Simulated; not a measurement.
# O6Sr2ReDy, PBE: a self-consistent calculation at fixed positions

Program: an electronic-structure code (development build), plane waves with its own PAW datasets. The cell is disordered. It was generated, and needn't be a real material.

## Input

Lengths are in Å, energies in eV and positions fractional. Keys for the starting density, mixing and convergence are left out.

```yaml
crystal:
  lattice:
    - [4.621108, -0.168087, -0.039752]
    - [-1.460977, 5.895229, 0.398271]
    - [0.431534, 0.787128, 5.820391]
  atoms:
    - { symbol: O, position: [0.861888, 0.536896, 0.21908] }
    - { symbol: O, position: [0.614051, 0.529574, 0.010468] }
    - { symbol: O, position: [0.033793, 0.790647, 0.662916] }
    - { symbol: O, position: [0.147265, 0.029458, 0.792038] }
    - { symbol: O, position: [0.309223, 0.463697, 0.218397] }
    - { symbol: O, position: [0.991964, 0.791933, 0.319008] }
    - { symbol: Sr, position: [0.545294, 0.514063, 0.590032] }
    - { symbol: Sr, position: [0.48992, 0.896896, 0.063405] }
    - { symbol: Re, position: [0.97881, 0.365141, 0.934228] }
    - { symbol: Dy, position: [0.886147, 0.136033, 0.45054] }
kpoints:
  mp_grid: { grid: [4, 3, 3], shift: [0.0, 0.5, 0.5] }
magnetization:
  spin_polarized: false
scf:
  occupations: { method: fermi_dirac }
  lower_state_search: "off"
hamiltonian:
  pseudopotentials: { kind: paw }
  xc: pbe
basis:
  ecutwfc: 420
```

## Result

- Free energy: -31951.1216 eV per cell, -3195.1122 eV per atom (its zero depends on the PAW datasets)
- Energy extrapolated to zero smearing: -31950.6610 eV per cell
- Valence electrons: 91
- k-points at the start of the run: 19
- Spin: not polarised

Electrons near each atom are the smooth valence density's integral over a sphere (radii in Å: O 0.95, Sr 1.40, Re 1.40, Dy 1.40). The spheres may overlap, only waves up to 11 Å⁻¹ are summed, and the values aren't ionic charges.

| Atom | Electrons |
|---|---|
| O 1 | 5.49 |
| O 2 | 5.50 |
| O 3 | 5.41 |
| O 4 | 5.46 |
| O 5 | 5.54 |
| O 6 | 5.49 |
| Sr 7 | 8.21 |
| Sr 8 | 8.12 |
| Re 9 | 13.32 |
| Dy 10 | 17.92 |

Long-wave Fourier components of the smooth valence density, as its integral over the cell times exp(-iG·r), in electrons:

| h k l | d, Å | Re | Im |
|---|---|---|---|
| 0 0 1 | 5.758 | -0.28 | -5.15 |
| 0 1 0 | 5.731 | -6.53 | -6.29 |
| 0 1 1 | 4.545 | -10.5 | 6.06 |
| 1 0 0 | 4.416 | 21.1 | 10.7 |
| 1 -1 0 | 4.127 | 3.43 | 8.17 |
| 1 0 1 | 3.716 | -3.83 | -5.85 |
| 0 1 -1 | 3.706 | -14.2 | -1.23 |
| 1 -1 -1 | 3.416 | -17.0 | -5.82 |
| 1 0 -1 | 3.325 | -14.4 | -7.61 |
| 1 -1 1 | 3.296 | -4.17 | 0.14 |
| 1 1 0 | 3.090 | 14.2 | -10.9 |
| 1 1 1 | 2.966 | -13.7 | -10.5 |
| 0 0 2 | 2.879 | 8.03 | 3.54 |
| 0 2 0 | 2.866 | 10.8 | 0.05 |

This state isn't known to be the ground state.
